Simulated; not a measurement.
# I2O6Li2, a composed functional: a self-consistent calculation at fixed positions

Program: an electronic-structure code (development build), plane waves with its own PAW datasets. The cell is a slab in vacuum. It was generated, and needn't be a real material.

## Input

Lengths are in Å, energies in eV and positions fractional. Keys for the starting density, mixing and convergence are left out.

```yaml
crystal:
  lattice:
    - [5.203245, 0.0, 0.0]
    - [2.715192, 4.578168, 0.0]
    - [0.0, 0.0, 20.90034817]
  atoms:
    - { symbol: I, position: [0.335823, 0.337552, 0.46434569] }
    - { symbol: I, position: [0.681085, 0.625636, 0.59330821] }
    - { symbol: O, position: [0.308711, 0.630941, 0.41112328] }
    - { symbol: O, position: [0.322624, 0.01057, 0.53605989] }
    - { symbol: O, position: [0.993837, 0.329816, 0.4134815] }
    - { symbol: O, position: [0.67595, 0.331078, 0.52588517] }
    - { symbol: O, position: [0.691975, 0.98523, 0.40669179] }
    - { symbol: O, position: [0.986687, 0.680015, 0.53115008] }
    - { symbol: Li, position: [0.99987, 0.964465, 0.46216032] }
    - { symbol: Li, position: [0.974962, 0.979632, 0.59117418] }
kpoints:
  mp_grid: { grid: [4, 4, 1], shift: [0.0, 0.0, 0.0] }
magnetization:
  spin_polarized: false
scf:
  occupations: { method: fermi_dirac }
  lower_state_search: "off"
hamiltonian:
  pseudopotentials: { kind: paw }
  xc: { exchange: { slater: 0.59, b88: 0.41 }, correlation: vwn5 }
efield:
  axis: 3
  dipole_correction: true
basis:
  ecutwfc: 420
```

## Result

- Free energy: -18686.9976 eV per cell, -1868.6998 eV per atom (its zero depends on the PAW datasets)
- Energy extrapolated to zero smearing: -18686.8311 eV per cell
- Valence electrons: 76
- k-points at the start of the run: 10
- Spin: not polarised

Electrons near each atom are the smooth valence density's integral over a sphere (radii in Å: I 1.40, O 0.95, Li 1.40). The spheres may overlap, only waves up to 11 Å⁻¹ are summed, and the values aren't ionic charges.

| Atom | Electrons |
|---|---|
| I 1 | 15.22 |
| I 2 | 14.98 |
| O 3 | 5.55 |
| O 4 | 5.46 |
| O 5 | 5.35 |
| O 6 | 5.55 |
| O 7 | 5.31 |
| O 8 | 5.54 |
| Li 9 | 3.42 |
| Li 10 | 2.84 |

Long-wave Fourier components of the smooth valence density, as the integral over the cell of the density times exp(-iG·r), in electrons:

| h k l | d, Å | Re | Im |
|---|---|---|---|
| 0 0 1 | 20.900 | -68.3 | 0.20 |
| 0 0 2 | 10.450 | 48.2 | 0.15 |
| 0 0 3 | 6.967 | -22.7 | -1.04 |
| 0 0 4 | 5.225 | -0.02 | 1.87 |
| 0 1 0 | 4.578 | -11.9 | -1.27 |
| 1 1 0 | 4.572 | -6.00 | 1.93 |
| 1 0 0 | 4.475 | -5.48 | 1.76 |
| 0 1 1 | 4.472 | 2.87 | 0.32 |
| 0 1 -1 | 4.472 | 18.1 | 4.89 |
| 1 1 1 | 4.466 | 15.7 | -4.16 |
| 1 1 -1 | 4.466 | -4.97 | -2.22 |
| 1 0 1 | 4.376 | -3.61 | -1.44 |
| 1 0 -1 | 4.376 | 13.4 | 1.49 |
| 0 1 2 | 4.193 | 6.18 | -2.76 |

This state isn't known to be the ground state.
